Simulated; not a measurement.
# F12Ag2Pd2, r2SCAN: a self-consistent calculation at fixed positions

Program: an electronic-structure code (development build), plane waves with its own PAW datasets. The cell is a slab in vacuum. It was generated, and needn't be a real material.

## Input

Lengths are in Å, energies in eV and positions fractional. Keys for the starting density, mixing and convergence are left out.

```yaml
crystal:
  lattice:
    - [4.95366, 0.0, 0.0]
    - [-2.205071, -9.624922, 0.0]
    - [0.0, 0.0, 14.535276]
  atoms:
    - { symbol: F, position: [0.953968, 0.186502, 0.25745] }
    - { symbol: F, position: [0.157996, 0.918995, 0.28629] }
    - { symbol: F, position: [0.845421, 0.379039, 0.112649] }
    - { symbol: F, position: [0.788401, 0.668106, 0.124999] }
    - { symbol: Ag, position: [0.294878, 0.522968, 0.120074] }
    - { symbol: F, position: [0.395648, 0.419151, 0.235707] }
    - { symbol: F, position: [0.235547, 0.640912, 0.011174] }
    - { symbol: Ag, position: [0.581263, 0.061597, 0.273125] }
    - { symbol: F, position: [0.37741, 0.369072, 0.029393] }
    - { symbol: F, position: [0.226592, 0.672097, 0.214903] }
    - { symbol: F, position: [0.892073, 0.140721, 0.0559] }
    - { symbol: F, position: [0.711109, 0.893084, 0.189899] }
    - { symbol: F, position: [0.431541, 0.159854, 0.130035] }
    - { symbol: F, position: [0.175147, 0.881585, 0.104853] }
    - { symbol: Pd, position: [0.635299, 0.252534, 0.036735] }
    - { symbol: Pd, position: [0.981794, 0.789593, 0.212802] }
kpoints:
  mp_grid: { grid: [4, 2, 1], shift: [0.0, 0.5, 0.0] }
magnetization:
  spin_polarized: false
scf:
  occupations: { method: fermi_dirac }
  lower_state_search: "off"
hamiltonian:
  pseudopotentials: { kind: paw }
  xc: r2scan
basis:
  ecutwfc: 500
```

## Result

- Free energy: -38875.8220 eV per cell, -2429.7389 eV per atom (its zero depends on the PAW datasets)
- Energy extrapolated to zero smearing: -38875.6722 eV per cell
- Valence electrons: 158
- k-points at the start of the run: 4
- Spin: not polarised

Electrons near each atom are the smooth valence density's integral over a sphere (radii in Å: F 0.96, Ag 1.40, Pd 1.40). The spheres may overlap, only waves up to 11 Å⁻¹ are summed, and the values aren't ionic charges.

| Atom | Electrons |
|---|---|
| F 1 | 6.61 |
| F 2 | 6.83 |
| F 3 | 6.70 |
| F 4 | 6.71 |
| Ag 5 | 17.88 |
| F 6 | 6.57 |
| F 7 | 6.58 |
| Ag 8 | 17.79 |
| F 9 | 6.73 |
| F 10 | 6.75 |
| F 11 | 6.66 |
| F 12 | 6.70 |
| F 13 | 6.68 |
| F 14 | 6.56 |
| Pd 15 | 17.96 |
| Pd 16 | 18.38 |

Long-wave Fourier components of the smooth valence density, as the integral over the cell of the density times exp(-iG·r), in electrons:

| h k l | d, Å | Re | Im |
|---|---|---|---|
| 0 0 1 | 14.535 | 75.5 | -109 |
| 0 1 0 | 9.625 | 3.20 | -5.57 |
| 0 1 1 | 8.025 | -11.9 | -24.3 |
| 0 1 -1 | 8.025 | -27.0 | 1.53 |
| 0 0 2 | 7.268 | -25.6 | -66.6 |
| 0 1 2 | 5.800 | -23.6 | -5.35 |
| 0 1 -2 | 5.800 | -30.8 | -44.9 |
| 0 0 3 | 4.845 | -8.47 | -0.88 |
| 1 0 0 | 4.829 | -5.90 | -6.10 |
| 0 2 0 | 4.812 | -9.04 | -5.50 |
| 1 -1 0 | 4.763 | -17.7 | -5.15 |
| 1 0 1 | 4.582 | -9.73 | -5.34 |
| 1 0 -1 | 4.582 | -2.30 | -3.01 |
| 0 2 1 | 4.569 | -16.2 | -4.18 |

This state isn't known to be the ground state.
